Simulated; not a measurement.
# H4Cl4, r2SCAN: a self-consistent calculation at fixed positions

Program: an electronic-structure code (development build), plane waves with its own PAW datasets. The cell is strained, with displaced atoms. It was generated, and needn't be a real material.

## Input

Lengths are in Å, energies in eV and positions fractional. Keys for the starting density, mixing and convergence are left out.

```yaml
crystal:
  lattice:
    - [-2.741049, 5.51058, 2.776693]
    - [2.689342, -2.798963, 5.589026]
    - [2.775879, 2.795264, -0.045118]
  atoms:
    - { symbol: H, position: [0.982336, 0.012999, 0.011418] }
    - { symbol: H, position: [0.015896, 0.527525, 0.52814] }
    - { symbol: H, position: [0.506035, 0.725054, 0.723921] }
    - { symbol: H, position: [0.461884, 0.240203, 0.253183] }
    - { symbol: Cl, position: [0.205082, 0.392898, 0.826104] }
    - { symbol: Cl, position: [0.277464, 0.86697, 0.405142] }
    - { symbol: Cl, position: [0.736659, 0.133821, 0.589246] }
    - { symbol: Cl, position: [0.737852, 0.590991, 0.137597] }
kpoints:
  mp_grid: { grid: [3, 3, 5], shift: [0.0, 0.0, 0.0] }
magnetization:
  spin_polarized: false
scf:
  occupations: { method: fermi_dirac }
  lower_state_search: "off"
hamiltonian:
  pseudopotentials: { kind: paw }
  xc: r2scan
basis:
  ecutwfc: 500
```

## Result

- Free energy: -4388.2622 eV per cell, -548.5328 eV per atom (its zero depends on the PAW datasets)
- Energy extrapolated to zero smearing: -4388.2457 eV per cell
- Valence electrons: 32
- k-points at the start of the run: 23
- Spin: not polarised

Electrons near each atom are the smooth valence density's integral over a sphere (radii in Å: H 0.66, Cl 1.28). The spheres may overlap, only waves up to 11 Å⁻¹ are summed, and the values aren't ionic charges.

| Atom | Electrons |
|---|---|
| H 1 | 0.29 |
| H 2 | 0.29 |
| H 3 | 0.28 |
| H 4 | 0.28 |
| Cl 5 | 5.94 |
| Cl 6 | 5.95 |
| Cl 7 | 5.94 |
| Cl 8 | 5.95 |

Long-wave Fourier components of the smooth valence density, as its integral over the cell times exp(-iG·r), in electrons:

| h k l | d, Å | Re | Im |
|---|---|---|---|
| 0 1 0 | 6.717 | -1.79 | -0.44 |
| 1 0 0 | 6.383 | -0.31 | 0.20 |
| 1 -1 0 | 5.044 | -3.41 | 1.18 |
| 1 1 0 | 4.299 | -0.01 | -1.70 |
| 0 0 1 | 3.771 | -2.70 | 0.48 |
| 1 0 1 | 3.756 | 3.69 | 2.59 |
| 1 -1 1 | 3.379 | -0.44 | -0.98 |
| 0 2 0 | 3.358 | 1.71 | -0.17 |
| 0 1 1 | 3.323 | -0.99 | -0.30 |
| 0 1 -1 | 3.255 | -12.8 | 0.68 |
| 2 0 0 | 3.192 | -12.4 | -1.76 |
| 1 -2 0 | 3.188 | -12.4 | -0.11 |
| 1 1 1 | 3.186 | -12.4 | -2.30 |
| 2 -1 0 | 3.078 | 2.64 | 2.42 |

This state isn't known to be the ground state.
